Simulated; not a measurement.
# Ag2As4Ce2, r2SCAN: a self-consistent calculation at fixed positions

Program: an electronic-structure code (development build), plane waves with its own PAW datasets. The cell is disordered. It was generated, and needn't be a real material.

## Input

Lengths are in Å, energies in eV and positions fractional. Keys for the starting density, mixing and convergence are left out.

```yaml
crystal:
  lattice:
    - [6.475178, -1.157174, -1.293585]
    - [1.050671, 5.620465, 0.34631]
    - [-0.523172, 0.491594, 5.413101]
  atoms:
    - { symbol: Ag, position: [0.790146, 0.268603, 0.175246] }
    - { symbol: Ag, position: [0.594584, 0.856278, 0.751428] }
    - { symbol: As, position: [0.579626, 0.402127, 0.670741] }
    - { symbol: As, position: [0.397935, 0.824627, 0.116425] }
    - { symbol: Ce, position: [0.017883, 0.129599, 0.779126] }
    - { symbol: Ce, position: [0.085683, 0.678369, 0.412569] }
    - { symbol: As, position: [0.389599, 0.397886, 0.051072] }
    - { symbol: As, position: [0.294943, 0.156164, 0.420254] }
kpoints:
  mp_grid: { grid: [3, 3, 4], shift: [0.5, 0.0, 0.0] }
magnetization:
  spin_polarized: false
scf:
  occupations: { method: methfessel_paxton, width: 0.0123 }
  lower_state_search: standard
hamiltonian:
  pseudopotentials: { kind: paw }
  xc: r2scan
basis:
  ecutwfc: 500
```

## Result

- Free energy: -47845.5785 eV per cell, -5980.6973 eV per atom (its zero depends on the PAW datasets)
- Energy extrapolated to zero smearing: -47845.5786 eV per cell
- Valence electrons: 122
- k-points at the start of the run: 19
- Spin: not polarised

Electrons near each atom are the smooth valence density's integral over a sphere (radii in Å: Ag 1.40, As 1.40, Ce 1.40). The spheres may overlap, only waves up to 11 Å⁻¹ are summed, and the values aren't ionic charges.

| Atom | Electrons |
|---|---|
| Ag 1 | 18.09 |
| Ag 2 | 18.04 |
| As 3 | 14.01 |
| As 4 | 14.03 |
| Ce 5 | 9.31 |
| Ce 6 | 9.25 |
| As 7 | 14.10 |
| As 8 | 14.16 |

Long-wave Fourier components of the smooth valence density, as the integral over the cell of the density times exp(-iG·r), in electrons:

| h k l | d, Å | Re | Im |
|---|---|---|---|
| 1 0 0 | 6.392 | -29.6 | -2.83 |
| 0 1 0 | 5.675 | 2.63 | -16.8 |
| 0 0 1 | 5.162 | 6.38 | -1.92 |
| 1 0 -1 | 4.782 | 4.13 | 15.7 |
| 1 1 0 | 4.325 | 10.1 | -11.5 |
| 1 -1 0 | 4.167 | -2.52 | 4.06 |
| 0 1 1 | 4.106 | -14.5 | 5.11 |
| 1 -1 -1 | 3.847 | 3.26 | -1.91 |
| 0 1 -1 | 3.584 | 7.37 | -3.03 |
| 1 0 1 | 3.529 | -22.0 | -6.38 |
| 1 1 -1 | 3.492 | 13.2 | 5.92 |
| 2 0 0 | 3.196 | 1.97 | 5.48 |
| 2 0 -1 | 3.180 | -34.2 | -2.30 |
| 1 1 1 | 3.162 | 12.8 | -11.8 |

This state isn't known to be the ground state. Spin polarisation was switched off, and a magnetic state may lie much lower.
